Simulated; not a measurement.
# AgSbLi2, PBE: a self-consistent calculation at fixed positions

Program: an electronic-structure code (development build), plane waves with its own PAW datasets. The cell matches entry 1509445 of the Crystallography Open Database, at 1.045 times its volume per atom.

## Input

Lengths are in Å, energies in eV and positions fractional. Keys for the starting density, mixing and convergence are left out.

```yaml
crystal:
  lattice:
    - [0.0, 3.340023, 3.340023]
    - [3.340023, 0.0, 3.340023]
    - [3.340023, 3.340023, 0.0]
  atoms:
    - { symbol: Ag, position: [0.75, 0.75, 0.75] }
    - { symbol: Sb, position: [0.0, 0.0, 0.0] }
    - { symbol: Li, position: [0.25, 0.25, 0.25] }
    - { symbol: Li, position: [0.5, 0.5, 0.5] }
kpoints:
  mp_grid: { grid: [5, 5, 5], shift: [0.0, 0.0, 0.0] }
magnetization:
  spin_polarized: false
scf:
  occupations: { method: fermi_dirac }
  lower_state_search: "off"
hamiltonian:
  pseudopotentials: { kind: paw }
  xc: pbe
basis:
  ecutwfc: 420
```

## Result

- Free energy: -14486.2149 eV per cell, -3621.5537 eV per atom (its zero depends on the PAW datasets)
- Energy extrapolated to zero smearing: -14486.2110 eV per cell
- Valence electrons: 40
- k-points at the start of the run: 10
- Spin: not polarised

Electrons near each atom are the smooth valence density's integral over a sphere (radii in Å: Ag 1.40, Sb 1.40, Li 1.40). The spheres may overlap, only waves up to 11 Å⁻¹ are summed, and the values aren't ionic charges.

| Atom | Electrons |
|---|---|
| Ag 1 | 18.07 |
| Sb 2 | 13.18 |
| Li 3 | 2.65 |
| Li 4 | 2.55 |

Long-wave Fourier components of the smooth valence density, as its integral over the cell times exp(-iG·r), in electrons:

| h k l | d, Å | Re | Im |
|---|---|---|---|
| 0 1 0 | 3.857 | 8.60 | 12.6 |
| 1 0 0 | 3.857 | 8.60 | 12.6 |
| 0 0 1 | 3.857 | 8.60 | 12.6 |
| 1 1 1 | 3.857 | 8.60 | -12.6 |
| 0 1 1 | 3.340 | -3.90 | 0.00 |
| 1 0 1 | 3.340 | -3.90 | 0.00 |
| 1 1 0 | 3.340 | -3.90 | 0.00 |
| 0 1 -1 | 2.362 | 20.4 | 0.00 |
| 1 0 -1 | 2.362 | 20.4 | 0.00 |
| 1 2 1 | 2.362 | 20.4 | 0.00 |
| 1 -1 0 | 2.362 | 20.4 | 0.00 |
| 2 1 1 | 2.362 | 20.4 | 0.00 |
| 1 1 2 | 2.362 | 20.4 | 0.00 |
| 1 -1 1 | 2.014 | 4.36 | 6.92 |

This state isn't known to be the ground state.
